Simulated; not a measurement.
# Pd4Te4Se4, a composed functional: a self-consistent calculation at fixed positions

Program: an electronic-structure code (development build), plane waves with its own PAW datasets. The cell is a known structure type with other elements put in, at an estimated volume. It was generated, and needn't be a real material.

## Input

Lengths are in Å, energies in eV and positions fractional. Keys for the starting density, mixing and convergence are left out.

```yaml
crystal:
  lattice:
    - [6.389247, 0.0, 0.0]
    - [0.0, 6.389247, 0.0]
    - [0.0, 0.0, 6.389247]
  atoms:
    - { symbol: Pd, position: [0.2539, 0.7461, 0.2461] }
    - { symbol: Pd, position: [0.2461, 0.2539, 0.7461] }
    - { symbol: Pd, position: [0.7539, 0.7539, 0.7539] }
    - { symbol: Pd, position: [0.7461, 0.2461, 0.2539] }
    - { symbol: Te, position: [0.12677, 0.12677, 0.12677] }
    - { symbol: Te, position: [0.37323, 0.87323, 0.62677] }
    - { symbol: Te, position: [0.62677, 0.37323, 0.87323] }
    - { symbol: Te, position: [0.87323, 0.62677, 0.37323] }
    - { symbol: Se, position: [0.63232, 0.86768, 0.13232] }
    - { symbol: Se, position: [0.86768, 0.13232, 0.63232] }
    - { symbol: Se, position: [0.13232, 0.63232, 0.86768] }
    - { symbol: Se, position: [0.36768, 0.36768, 0.36768] }
kpoints:
  mp_grid: { grid: [3, 3, 3], shift: [0.0, 0.0, 0.0] }
magnetization:
  spin_polarized: false
scf:
  occupations: { method: fermi_dirac }
  lower_state_search: "off"
hamiltonian:
  pseudopotentials: { kind: paw }
  xc: { exchange: r2scan, correlation: pbe }
basis:
  ecutwfc: 500
```

## Result

- Free energy: -77832.6822 eV per cell, -6486.0568 eV per atom (its zero depends on the PAW datasets)
- Energy extrapolated to zero smearing: -77832.5774 eV per cell
- Valence electrons: 200
- k-points at the start of the run: 4
- Spin: not polarised

Electrons near each atom are the smooth valence density's integral over a sphere (radii in Å: Pd 1.40, Te 1.40, Se 1.40). The spheres may overlap, only waves up to 11 Å⁻¹ are summed, and the values aren't ionic charges.

| Atom | Electrons |
|---|---|
| Pd 1 | 17.38 |
| Pd 2 | 17.38 |
| Pd 3 | 17.38 |
| Pd 4 | 17.38 |
| Te 5 | 14.07 |
| Te 6 | 14.07 |
| Te 7 | 14.07 |
| Te 8 | 14.07 |
| Se 9 | 15.03 |
| Se 10 | 15.03 |
| Se 11 | 15.03 |
| Se 12 | 15.03 |

Long-wave Fourier components of the smooth valence density, as its integral over the cell times exp(-iG·r), in electrons:

| h k l | d, Å | Re | Im |
|---|---|---|---|
| 0 1 1 | 4.518 | 0.00 | 3.33 |
| 0 1 -1 | 4.518 | 0.00 | 3.33 |
| 1 0 1 | 4.518 | 0.00 | 3.33 |
| 1 0 -1 | 4.518 | 0.00 | -3.33 |
| 1 1 0 | 4.518 | 0.00 | 3.33 |
| 1 -1 0 | 4.518 | 0.00 | 3.33 |
| 1 1 1 | 3.689 | 0.01 | -17.9 |
| 1 1 -1 | 3.689 | 0.01 | 17.9 |
| 1 -1 1 | 3.689 | 0.01 | 17.9 |
| 1 -1 -1 | 3.689 | 0.01 | -17.9 |
| 0 0 2 | 3.195 | -53.9 | 0.00 |
| 0 2 0 | 3.195 | -53.9 | 0.00 |
| 2 0 0 | 3.195 | -53.9 | 0.00 |
| 0 1 2 | 2.857 | 0.00 | -53.1 |

This state isn't known to be the ground state.
